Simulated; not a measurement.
# Na5SeCoO2, RPBE: a self-consistent calculation at fixed positions

Program: an electronic-structure code (development build), plane waves with its own PAW datasets. The cell is a known structure type with other elements put in, at an estimated volume. It was generated, and needn't be a real material.

## Input

Lengths are in Å, energies in eV and positions fractional. Keys for the starting density, mixing and convergence are left out.

```yaml
crystal:
  lattice:
    - [4.717677, 0.0, 0.0]
    - [0.0, 4.717677, 0.0]
    - [0.0, 0.0, 8.265708]
  atoms:
    - { symbol: Na, position: [0.0, 0.0, 0.5] }
    - { symbol: Se, position: [0.5, 0.5, 0.5] }
    - { symbol: Na, position: [0.0, 0.5, 0.2558] }
    - { symbol: Na, position: [0.5, 0.0, 0.2558] }
    - { symbol: Na, position: [0.0, 0.5, 0.7442] }
    - { symbol: Na, position: [0.5, 0.0, 0.7442] }
    - { symbol: Co, position: [0.0, 0.0, 0.0] }
    - { symbol: O, position: [0.0, 0.0, 0.2187] }
    - { symbol: O, position: [0.0, 0.0, 0.7813] }
kpoints:
  mp_grid: { grid: [4, 4, 2], shift: [0.0, 0.0, 0.0] }
magnetization:
  spin_polarized: false
scf:
  occupations: { method: fermi_dirac }
  lower_state_search: "off"
hamiltonian:
  pseudopotentials: { kind: paw }
  xc: rpbe
basis:
  ecutwfc: 420
```

## Result

- Free energy: -19194.0313 eV per cell, -2132.6701 eV per atom (its zero depends on the PAW datasets)
- Energy extrapolated to zero smearing: -19193.8664 eV per cell
- Valence electrons: 90
- k-points at the start of the run: 12
- Spin: not polarised

Electrons near each atom are the smooth valence density's integral over a sphere (radii in Å: Na 1.40, Se 1.40, Co 1.39, O 0.95). The spheres may overlap, only waves up to 11 Å⁻¹ are summed, and the values aren't ionic charges.

| Atom | Electrons |
|---|---|
| Na 1 | 8.31 |
| Se 2 | 15.03 |
| Na 3 | 8.33 |
| Na 4 | 8.33 |
| Na 5 | 8.33 |
| Na 6 | 8.33 |
| Co 7 | 17.09 |
| O 8 | 5.64 |
| O 9 | 5.64 |

Long-wave Fourier components of the smooth valence density, as its integral over the cell times exp(-iG·r), in electrons:

| h k l | d, Å | Re | Im |
|---|---|---|---|
| 0 0 1 | 8.266 | -6.37 | 0.00 |
| 0 1 0 | 4.718 | 19.9 | 0.00 |
| 1 0 0 | 4.718 | 19.9 | 0.00 |
| 0 0 2 | 4.133 | -4.60 | 0.00 |
| 0 1 1 | 4.097 | 21.9 | 0.00 |
| 0 1 -1 | 4.097 | 21.9 | 0.00 |
| 1 0 1 | 4.097 | 21.9 | 0.00 |
| 1 0 -1 | 4.097 | 21.9 | 0.00 |
| 1 1 0 | 3.336 | 13.7 | 0.00 |
| 1 -1 0 | 3.336 | 13.7 | 0.00 |
| 0 1 2 | 3.109 | -0.33 | 0.00 |
| 0 1 -2 | 3.109 | -0.33 | 0.00 |
| 1 0 2 | 3.109 | -0.33 | 0.00 |
| 1 0 -2 | 3.109 | -0.33 | 0.00 |

This state isn't known to be the ground state.
